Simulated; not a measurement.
# Ag6Te4Rb2, PBE: a self-consistent calculation at fixed positions

Program: an electronic-structure code (development build), plane waves with its own PAW datasets. The cell is strained, with displaced atoms. It was generated, and needn't be a real material.

## Input

Lengths are in Å, energies in eV and positions fractional. Keys for the starting density, mixing and convergence are left out.

```yaml
crystal:
  lattice:
    - [0.08291, 4.663661, 0.040153]
    - [8.67684, -2.174289, -0.166893]
    - [3.705715, -0.008936, -8.219667]
  atoms:
    - { symbol: Ag, position: [0.687395, 0.396178, 0.521336] }
    - { symbol: Ag, position: [0.330898, 0.626357, 0.475816] }
    - { symbol: Te, position: [0.551922, 0.070254, 0.760969] }
    - { symbol: Te, position: [0.508053, 0.948269, 0.228006] }
    - { symbol: Te, position: [0.182395, 0.41237, 0.329534] }
    - { symbol: Te, position: [0.811107, 0.602901, 0.675061] }
    - { symbol: Ag, position: [0.058885, 0.088716, 0.588923] }
    - { symbol: Ag, position: [0.917475, 0.902322, 0.38881] }
    - { symbol: Rb, position: [0.123127, 0.272028, 0.94914] }
    - { symbol: Rb, position: [0.894603, 0.70747, 0.047815] }
    - { symbol: Ag, position: [0.627606, 0.200349, 0.364177] }
    - { symbol: Ag, position: [0.378794, 0.829829, 0.588621] }
kpoints:
  mp_grid: { grid: [4, 3, 3], shift: [0.0, 0.5, 0.5] }
magnetization:
  spin_polarized: false
scf:
  occupations: { method: fermi_dirac, width: 0.0119 }
  lower_state_search: "off"
hamiltonian:
  pseudopotentials: { kind: paw }
  xc: pbe
basis:
  ecutwfc: 420
```

## Result

- Free energy: -80000.3224 eV per cell, -6666.6935 eV per atom (its zero depends on the PAW datasets)
- Energy extrapolated to zero smearing: -80000.3224 eV per cell
- Valence electrons: 196
- k-points at the start of the run: 19
- Spin: not polarised

Electrons near each atom are the smooth valence density's integral over a sphere (radii in Å: Ag 1.40, Te 1.40, Rb 1.40). The spheres may overlap, only waves up to 11 Å⁻¹ are summed, and the values aren't ionic charges.

| Atom | Electrons |
|---|---|
| Ag 1 | 18.19 |
| Ag 2 | 18.28 |
| Te 3 | 14.17 |
| Te 4 | 14.28 |
| Te 5 | 14.22 |
| Te 6 | 14.20 |
| Ag 7 | 18.10 |
| Ag 8 | 18.27 |
| Rb 9 | 7.46 |
| Rb 10 | 7.46 |
| Ag 11 | 18.06 |
| Ag 12 | 18.17 |

Long-wave Fourier components of the smooth valence density, as its integral over the cell times exp(-iG·r), in electrons:

| h k l | d, Å | Re | Im |
|---|---|---|---|
| 0 0 1 | 8.155 | -86.8 | -5.88 |
| 0 1 0 | 7.883 | 16.9 | 0.74 |
| 0 1 1 | 7.483 | -2.42 | -4.68 |
| 0 1 -1 | 4.746 | 7.17 | -3.03 |
| 1 0 0 | 4.519 | -12.8 | 7.62 |
| 0 1 2 | 4.486 | 0.47 | 4.59 |
| 1 -1 0 | 4.422 | -19.4 | 1.86 |
| 0 2 1 | 4.349 | 23.0 | -2.99 |
| 1 0 1 | 4.140 | 6.03 | 1.57 |
| 1 -1 -1 | 4.132 | -11.5 | -3.21 |
| 0 0 2 | 4.077 | 15.5 | 2.17 |
| 0 2 0 | 3.941 | 10.0 | -0.11 |
| 1 0 -1 | 3.789 | 10.5 | -1.64 |
| 0 2 2 | 3.741 | -36.8 | -2.04 |

This state isn't known to be the ground state.
